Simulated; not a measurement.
# ReBr6, a composed functional: a self-consistent calculation at fixed positions

Program: an electronic-structure code (development build), plane waves with its own PAW datasets. The system is an isolated atom, molecule or cluster in a periodic box.

## Input

Lengths are in Å, energies in eV and positions fractional. Keys for the starting density, mixing and convergence are left out.

```yaml
crystal:
  lattice:
    - [12.682619, 0.0, 0.0]
    - [0.0, 12.682619, 0.0]
    - [0.0, 0.0, 12.682619]
  atoms:
    - { symbol: Re, position: [0.5, 0.5, 0.5] }
    - { symbol: Br, position: [0.718857174, 0.5, 0.5] }
    - { symbol: Br, position: [0.5, 0.718857174, 0.5] }
    - { symbol: Br, position: [0.281142826, 0.5, 0.5] }
    - { symbol: Br, position: [0.5, 0.281142826, 0.5] }
    - { symbol: Br, position: [0.5, 0.5, 0.718857174] }
    - { symbol: Br, position: [0.5, 0.5, 0.281142826] }
kpoints:
  mp_grid: { grid: [1, 1, 1], shift: [0.0, 0.0, 0.0] }
magnetization:
  spin_polarized: false
scf:
  occupations: { method: fermi_dirac, width: 0.0112 }
  lower_state_search: "off"
hamiltonian:
  pseudopotentials: { kind: paw }
  xc: { exchange: { b88: 0.41, rpbe: 0.59 }, correlation: pbe }
total_charge: -1
basis:
  ecutwfc: 420
```

## Result

- Free energy: -27645.2971 eV per cell, -3949.3282 eV per atom (its zero depends on the PAW datasets)
- Energy extrapolated to zero smearing: -27645.2757 eV per cell
- Valence electrons: 58
- k-points at the start of the run: 1
- Spin: not polarised

Electrons near each atom are the smooth valence density's integral over a sphere (radii in Å: Re 1.40, Br 1.40). The spheres may overlap, only waves up to 11 Å⁻¹ are summed, and the values aren't ionic charges.

| Atom | Electrons |
|---|---|
| Re 1 | 12.83 |
| Br 2 | 5.94 |
| Br 3 | 5.94 |
| Br 4 | 5.94 |
| Br 5 | 5.94 |
| Br 6 | 5.94 |
| Br 7 | 5.94 |

Long-wave Fourier components of the smooth valence density, as its integral over the cell times exp(-iG·r), in electrons:

| h k l | d, Å | Re | Im |
|---|---|---|---|
| 0 0 1 | 12.683 | -44.1 | 0.00 |
| 0 1 0 | 12.683 | -44.1 | 0.00 |
| 1 0 0 | 12.683 | -44.1 | 0.00 |
| 0 1 1 | 8.968 | 31.6 | 0.00 |
| 0 1 -1 | 8.968 | 31.6 | 0.00 |
| 1 0 1 | 8.968 | 31.6 | 0.00 |
| 1 0 -1 | 8.968 | 31.6 | 0.00 |
| 1 1 0 | 8.968 | 31.6 | 0.00 |
| 1 -1 0 | 8.968 | 31.6 | 0.00 |
| 1 1 1 | 7.322 | -20.3 | 0.00 |
| 1 1 -1 | 7.322 | -20.3 | 0.00 |
| 1 -1 1 | 7.322 | -20.3 | 0.00 |
| 1 -1 -1 | 7.322 | -20.3 | 0.00 |
| 0 0 2 | 6.341 | 24.9 | 0.00 |

This state isn't known to be the ground state.
